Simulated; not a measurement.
# Sr2Ag3S2O2, r2SCAN: a self-consistent calculation at fixed positions

Program: an electronic-structure code (development build), plane waves with its own PAW datasets. The cell is a known structure type with other elements put in, at an estimated volume. It was generated, and needn't be a real material.

## Input

Lengths are in Å, energies in eV and positions fractional. Keys for the starting density, mixing and convergence are left out.

```yaml
crystal:
  lattice:
    - [0.0, 4.058672, 0.0]
    - [4.058672, 0.0, 0.0]
    - [2.029336, 2.029336, -9.430976]
  atoms:
    - { symbol: Sr, position: [0.5921, 0.5921, 0.8158] }
    - { symbol: Sr, position: [0.4079, 0.4079, 0.1842] }
    - { symbol: Ag, position: [0.0, 0.0, 0.0] }
    - { symbol: S, position: [0.171, 0.171, 0.658] }
    - { symbol: S, position: [0.829, 0.829, 0.342] }
    - { symbol: Ag, position: [0.25, 0.75, 0.5] }
    - { symbol: Ag, position: [0.75, 0.25, 0.5] }
    - { symbol: O, position: [0.0, 0.5, 0.0] }
    - { symbol: O, position: [0.5, 0.0, 0.0] }
kpoints:
  mp_grid: { grid: [5, 5, 2], shift: [0.0, 0.0, 0.5] }
magnetization:
  spin_polarized: false
scf:
  occupations: { method: methfessel_paxton, width: 0.0542 }
  lower_state_search: "off"
hamiltonian:
  pseudopotentials: { kind: paw }
  xc: r2scan
basis:
  ecutwfc: 500
```

## Result

- Free energy: -32877.0336 eV per cell, -3653.0037 eV per atom (its zero depends on the PAW datasets)
- Energy extrapolated to zero smearing: -32877.0333 eV per cell
- Valence electrons: 101
- k-points at the start of the run: 15
- Spin: not polarised

Electrons near each atom are the smooth valence density's integral over a sphere (radii in Å: Sr 1.40, Ag 1.40, S 1.32, O 0.95). The spheres may overlap, only waves up to 11 Å⁻¹ are summed, and the values aren't ionic charges.

| Atom | Electrons |
|---|---|
| Sr 1 | 8.02 |
| Sr 2 | 8.02 |
| Ag 3 | 18.56 |
| S 4 | 5.49 |
| S 5 | 5.49 |
| Ag 6 | 18.28 |
| Ag 7 | 18.28 |
| O 8 | 5.71 |
| O 9 | 5.71 |

Long-wave Fourier components of the smooth valence density, as its integral over the cell times exp(-iG·r), in electrons:

| h k l | d, Å | Re | Im |
|---|---|---|---|
| 0 0 1 | 9.431 | -5.20 | 0.00 |
| 0 0 2 | 4.715 | 45.6 | 0.00 |
| 0 1 0 | 3.968 | 8.26 | 0.00 |
| 0 1 1 | 3.968 | 8.26 | 0.00 |
| 1 0 0 | 3.968 | 8.26 | 0.00 |
| 1 0 1 | 3.968 | 8.26 | 0.00 |
| 0 1 2 | 3.410 | 8.89 | 0.00 |
| 0 1 -1 | 3.410 | 8.89 | 0.00 |
| 1 0 2 | 3.410 | 8.89 | 0.00 |
| 1 0 -1 | 3.410 | 8.89 | 0.00 |
| 0 0 3 | 3.144 | -7.40 | 0.00 |
| 1 1 1 | 2.870 | -7.46 | 0.00 |
| 1 -1 0 | 2.870 | -7.46 | 0.00 |
| 0 1 3 | 2.763 | 22.6 | 0.00 |

This state isn't known to be the ground state.
